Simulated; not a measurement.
# Rh2Si2La, PBE with spin-orbit coupling: a self-consistent calculation at fixed positions

Program: an electronic-structure code (development build), plane waves with its own PAW datasets. The cell is a known structure type with other elements put in, at an estimated volume. It was generated, and needn't be a real material.

## Input

Lengths are in Å, energies in eV and positions fractional. Keys for the starting density, mixing and convergence are left out.

```yaml
crystal:
  lattice:
    - [0.0, 4.042523, 0.0]
    - [4.042523, 0.0, 0.0]
    - [2.021261, 2.021261, -5.051905]
  atoms:
    - { symbol: Rh, position: [0.75, 0.25, 0.5], spin: 1, spin_axis: [0.34822, 0.34822, -0.87034] }
    - { symbol: Rh, position: [0.25, 0.75, 0.5], spin: 1, spin_axis: [0.34822, 0.34822, -0.87034] }
    - { symbol: Si, position: [0.373, 0.373, 0.254] }
    - { symbol: Si, position: [0.627, 0.627, 0.746] }
    - { symbol: La, position: [0.0, 0.0, 0.0] }
kpoints:
  mp_grid: { grid: [5, 5, 4], shift: [0.5, 0.5, 0.5] }
magnetization:
  noncollinear: true
  spin_orbit: true
scf:
  occupations: { method: fermi_dirac }
hamiltonian:
  pseudopotentials: { kind: paw_fr }
  xc: pbe
basis:
  ecutwfc: 420
```

## Result

- Free energy: -20341.6006 eV per cell, -4068.3201 eV per atom (its zero depends on the PAW datasets)
- Energy extrapolated to zero smearing: -20341.5591 eV per cell
- Valence electrons: 53
- k-points at the start of the run: 30
- Spin: spinor wavefunctions, with every site's spin moment under 0.01 μB

Electrons near each atom are the smooth valence density's integral over a sphere (radii in Å: Rh 1.40, Si 1.40, La 1.40). The spheres may overlap, only waves up to 11 Å⁻¹ are summed, and the values aren't ionic charges.

| Atom | Electrons |
|---|---|
| Rh 1 | 16.65 |
| Rh 2 | 16.65 |
| Si 3 | 3.95 |
| Si 4 | 3.95 |
| La 5 | 8.32 |

Long-wave Fourier components of the smooth valence density, as its integral over the cell times exp(-iG·r), in electrons:

| h k l | d, Å | Re | Im |
|---|---|---|---|
| 0 0 1 | 5.052 | -21.3 | 0.00 |
| 0 1 0 | 3.753 | 3.09 | 0.00 |
| 1 0 0 | 3.753 | 3.09 | 0.00 |
| 0 1 1 | 3.753 | 3.09 | 0.00 |
| 1 0 1 | 3.753 | 3.09 | 0.00 |
| 1 -1 0 | 2.858 | -15.1 | 0.00 |
| 1 1 1 | 2.858 | -15.1 | 0.00 |
| 0 1 -1 | 2.588 | 3.95 | 0.00 |
| 1 0 -1 | 2.588 | 3.95 | 0.00 |
| 0 1 2 | 2.588 | 3.94 | 0.00 |
| 1 0 2 | 2.588 | 3.94 | 0.00 |
| 0 0 2 | 2.526 | 19.6 | 0.00 |
| 1 1 0 | 2.488 | 20.5 | 0.00 |
| 1 -1 1 | 2.488 | 20.4 | 0.00 |

This state isn't known to be the ground state.
